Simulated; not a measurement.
# Au4Y6, PBEsol: a self-consistent calculation at fixed positions

Program: an electronic-structure code (development build), plane waves with its own PAW datasets. The cell is strained, with displaced atoms. It was generated, and needn't be a real material.

## Input

Lengths are in Å, energies in eV and positions fractional. Keys for the starting density, mixing and convergence are left out.

```yaml
crystal:
  lattice:
    - [8.259238, -0.004184, -0.00689]
    - [-0.004184, 8.290926, 0.001844]
    - [-0.00334, 0.000894, 4.030676]
  atoms:
    - { symbol: Au, position: [0.628726, 0.149457, 0.99725] }
    - { symbol: Au, position: [0.86548, 0.613608, 0.011046] }
    - { symbol: Au, position: [0.383488, 0.889429, 0.983416] }
    - { symbol: Au, position: [0.126497, 0.382227, 0.100784] }
    - { symbol: "Y", position: [0.937172, 0.985865, 0.01647] }
    - { symbol: "Y", position: [0.522491, 0.490424, 0.996589] }
    - { symbol: "Y", position: [0.182289, 0.607554, 0.532986] }
    - { symbol: "Y", position: [0.356501, 0.154218, 0.491534] }
    - { symbol: "Y", position: [0.810965, 0.367558, 0.471826] }
    - { symbol: "Y", position: [0.665506, 0.84278, 0.518075] }
kpoints:
  mp_grid: { grid: [2, 2, 5], shift: [0.0, 0.0, 0.0] }
magnetization:
  spin_polarized: false
scf:
  occupations: { method: fermi_dirac }
  lower_state_search: "off"
hamiltonian:
  pseudopotentials: { kind: paw }
  xc: pbesol
basis:
  ecutwfc: 420
```

## Result

- Free energy: -74803.9564 eV per cell, -7480.3956 eV per atom (its zero depends on the PAW datasets)
- Energy extrapolated to zero smearing: -74803.7726 eV per cell
- Valence electrons: 142
- k-points at the start of the run: 12
- Spin: not polarised

Electrons near each atom are the smooth valence density's integral over a sphere (radii in Å: Au 1.40, Y 1.40). The spheres may overlap, only waves up to 11 Å⁻¹ are summed, and the values aren't ionic charges.

| Atom | Electrons |
|---|---|
| Au 1 | 17.94 |
| Au 2 | 17.91 |
| Au 3 | 17.81 |
| Au 4 | 17.91 |
| Y 5 | 8.80 |
| Y 6 | 8.85 |
| Y 7 | 8.84 |
| Y 8 | 8.78 |
| Y 9 | 8.88 |
| Y 10 | 8.82 |

Long-wave Fourier components of the smooth valence density, as its integral over the cell times exp(-iG·r), in electrons:

| h k l | d, Å | Re | Im |
|---|---|---|---|
| 0 1 0 | 8.291 | -5.76 | -4.05 |
| 1 0 0 | 8.259 | -5.25 | 7.67 |
| 1 -1 0 | 5.854 | -26.6 | -1.50 |
| 1 1 0 | 5.848 | -27.6 | 3.62 |
| 0 2 0 | 4.146 | 11.1 | 2.80 |
| 2 0 0 | 4.130 | -4.35 | 3.20 |
| 0 0 1 | 4.031 | 41.1 | -7.77 |
| 1 -2 0 | 3.707 | -10.6 | -3.30 |
| 1 2 0 | 3.704 | 22.2 | -2.61 |
| 2 -1 0 | 3.698 | 26.7 | 9.88 |
| 2 1 0 | 3.695 | -18.0 | 9.82 |
| 0 1 1 | 3.626 | -6.00 | 7.12 |
| 1 0 -1 | 3.625 | 1.62 | 14.0 |
| 0 1 -1 | 3.624 | 10.0 | -6.99 |

This state isn't known to be the ground state.
